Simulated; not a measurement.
# B, PBE: a self-consistent calculation at fixed positions

Program: an electronic-structure code (development build), plane waves with its own PAW datasets. The system is an isolated atom, molecule or cluster in a periodic box.

## Input

Lengths are in Å, energies in eV and positions fractional. Keys for the starting density, mixing and convergence are left out.

```yaml
crystal:
  lattice:
    - [9.100292, 0.0, 0.0]
    - [0.0, 8.038517, 0.0]
    - [0.0, 0.0, 7.447703]
  atoms:
    - { symbol: B, position: [0.268558, 0.391822, 0.428294] }
kpoints:
  mp_grid: { grid: [1, 1, 1], shift: [0.0, 0.0, 0.0] }
magnetization:
  spin_polarized: false
scf:
  occupations: { method: fermi_dirac }
  lower_state_search: "off"
hamiltonian:
  pseudopotentials: { kind: paw }
  xc: pbe
basis:
  ecutwfc: 420
```

## Result

- Free energy: -149.4760 eV per cell, -149.4760 eV per atom (its zero depends on the PAW datasets)
- Energy extrapolated to zero smearing: -149.3409 eV per cell
- Valence electrons: 3
- k-points at the start of the run: 1
- Spin: not polarised

Electrons near each atom are the smooth valence density's integral over a sphere (radii in Å: B 1.15). The spheres may overlap, only waves up to 11 Å⁻¹ are summed, and the values aren't ionic charges.

| Atom | Electrons |
|---|---|
| B 1 | 1.88 |

Long-wave Fourier components of the smooth valence density, as its integral over the cell times exp(-iG·r), in electrons:

| h k l | d, Å | Re | Im |
|---|---|---|---|
| 1 0 0 | 9.100 | -0.31 | -2.65 |
| 0 1 0 | 8.039 | -2.01 | -1.63 |
| 0 0 1 | 7.448 | -2.28 | -1.10 |
| 1 1 0 | 6.025 | -1.24 | 1.96 |
| 1 -1 0 | 6.025 | 1.65 | 1.62 |
| 1 0 1 | 5.764 | -0.74 | 2.14 |
| 1 0 -1 | 5.764 | 1.22 | 1.91 |
| 0 1 1 | 5.463 | 0.94 | 1.99 |
| 0 1 -1 | 5.463 | 2.14 | 0.50 |
| 1 1 1 | 4.684 | 1.68 | -1.05 |
| 1 1 -1 | 4.684 | 0.22 | -1.96 |
| 1 -1 1 | 4.684 | -0.67 | -1.86 |
| 1 -1 -1 | 4.684 | -1.87 | -0.63 |
| 2 0 0 | 4.550 | -1.87 | 0.44 |

This state isn't known to be the ground state.
